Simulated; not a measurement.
# B6Bi2O12, PBE: a self-consistent calculation at fixed positions

Program: an electronic-structure code (development build), plane waves with its own PAW datasets. The cell is a slab in vacuum. It was generated, and needn't be a real material.

## Input

Lengths are in Å, energies in eV and positions fractional. Keys for the starting density, mixing and convergence are left out.

```yaml
crystal:
  lattice:
    - [4.355407, 0.0, 0.0]
    - [1.508222, -4.112659, 0.0]
    - [0.0, 0.0, 27.79814533]
  atoms:
    - { symbol: B, position: [0.315527, 0.73372, 0.29951932] }
    - { symbol: B, position: [0.543345, 0.973593, 0.52708835] }
    - { symbol: B, position: [0.408652, 0.532414, 0.48183158] }
    - { symbol: B, position: [0.633291, 0.780509, 0.70992667] }
    - { symbol: B, position: [0.764579, 0.882199, 0.34299828] }
    - { symbol: B, position: [0.991603, 0.120298, 0.57075066] }
    - { symbol: Bi, position: [0.142703, 0.146883, 0.4128129] }
    - { symbol: Bi, position: [0.365266, 0.386546, 0.64065353] }
    - { symbol: O, position: [0.331951, 0.41387, 0.28866136] }
    - { symbol: O, position: [0.554856, 0.658488, 0.51519369] }
    - { symbol: O, position: [0.647309, 0.727468, 0.31137628] }
    - { symbol: O, position: [0.872552, 0.974031, 0.53767042] }
    - { symbol: O, position: [0.250007, 0.677289, 0.44020412] }
    - { symbol: O, position: [0.488243, 0.917921, 0.66720425] }
    - { symbol: O, position: [0.606925, 0.032448, 0.38513123] }
    - { symbol: O, position: [0.835317, 0.277711, 0.6101642] }
    - { symbol: O, position: [0.092897, 0.866245, 0.34114164] }
    - { symbol: O, position: [0.314416, 0.111701, 0.56820088] }
    - { symbol: O, position: [0.420602, 0.205979, 0.48566909] }
    - { symbol: O, position: [0.647963, 0.444172, 0.71133864] }
kpoints:
  mp_grid: { grid: [5, 5, 1], shift: [0.0, 0.0, 0.0] }
magnetization:
  spin_polarized: false
scf:
  occupations: { method: fermi_dirac }
hamiltonian:
  pseudopotentials: { kind: paw }
  xc: pbe
basis:
  ecutwfc: 420
```

## Result

- Free energy: -32542.8140 eV per cell, -1627.1407 eV per atom (its zero depends on the PAW datasets)
- Energy extrapolated to zero smearing: -32542.7157 eV per cell
- Valence electrons: 120
- k-points at the start of the run: 13
- Spin: not polarised

Electrons near each atom are the smooth valence density's integral over a sphere (radii in Å: B 1.15, Bi 1.40, O 0.95). The spheres may overlap, only waves up to 11 Å⁻¹ are summed, and the values aren't ionic charges.

| Atom | Electrons |
|---|---|
| B 1 | 4.30 |
| B 2 | 5.06 |
| B 3 | 5.23 |
| B 4 | 3.81 |
| B 5 | 5.33 |
| B 6 | 5.60 |
| Bi 7 | 12.77 |
| Bi 8 | 12.75 |
| O 9 | 5.61 |
| O 10 | 6.06 |
| O 11 | 5.99 |
| O 12 | 6.04 |
| O 13 | 5.88 |
| O 14 | 5.85 |
| O 15 | 5.88 |
| O 16 | 5.91 |
| O 17 | 5.94 |
| O 18 | 5.98 |
| O 19 | 5.96 |
| O 20 | 5.66 |

Long-wave Fourier components of the smooth valence density, as the integral over the cell of the density times exp(-iG·r), in electrons:

| h k l | d, Å | Re | Im |
|---|---|---|---|
| 0 0 1 | 27.798 | -83.0 | -1.08 |
| 0 0 2 | 13.899 | 11.9 | 0.33 |
| 0 0 3 | 9.266 | 25.1 | 0.96 |
| 0 0 4 | 6.949 | -12.4 | 0.10 |
| 0 0 5 | 5.560 | -9.39 | -3.12 |
| 0 0 6 | 4.633 | 8.26 | 3.03 |
| 0 1 0 | 4.113 | 8.29 | -8.43 |
| 1 0 0 | 4.089 | -22.2 | -12.9 |
| 0 1 1 | 4.068 | -0.05 | 0.99 |
| 0 1 -1 | 4.068 | -23.6 | 16.8 |
| 1 0 1 | 4.046 | 3.91 | 1.94 |
| 1 0 -1 | 4.046 | 20.4 | 21.3 |
| 0 0 7 | 3.971 | 4.68 | 4.00 |
| 0 1 2 | 3.944 | 0.73 | 2.62 |

This state isn't known to be the ground state.
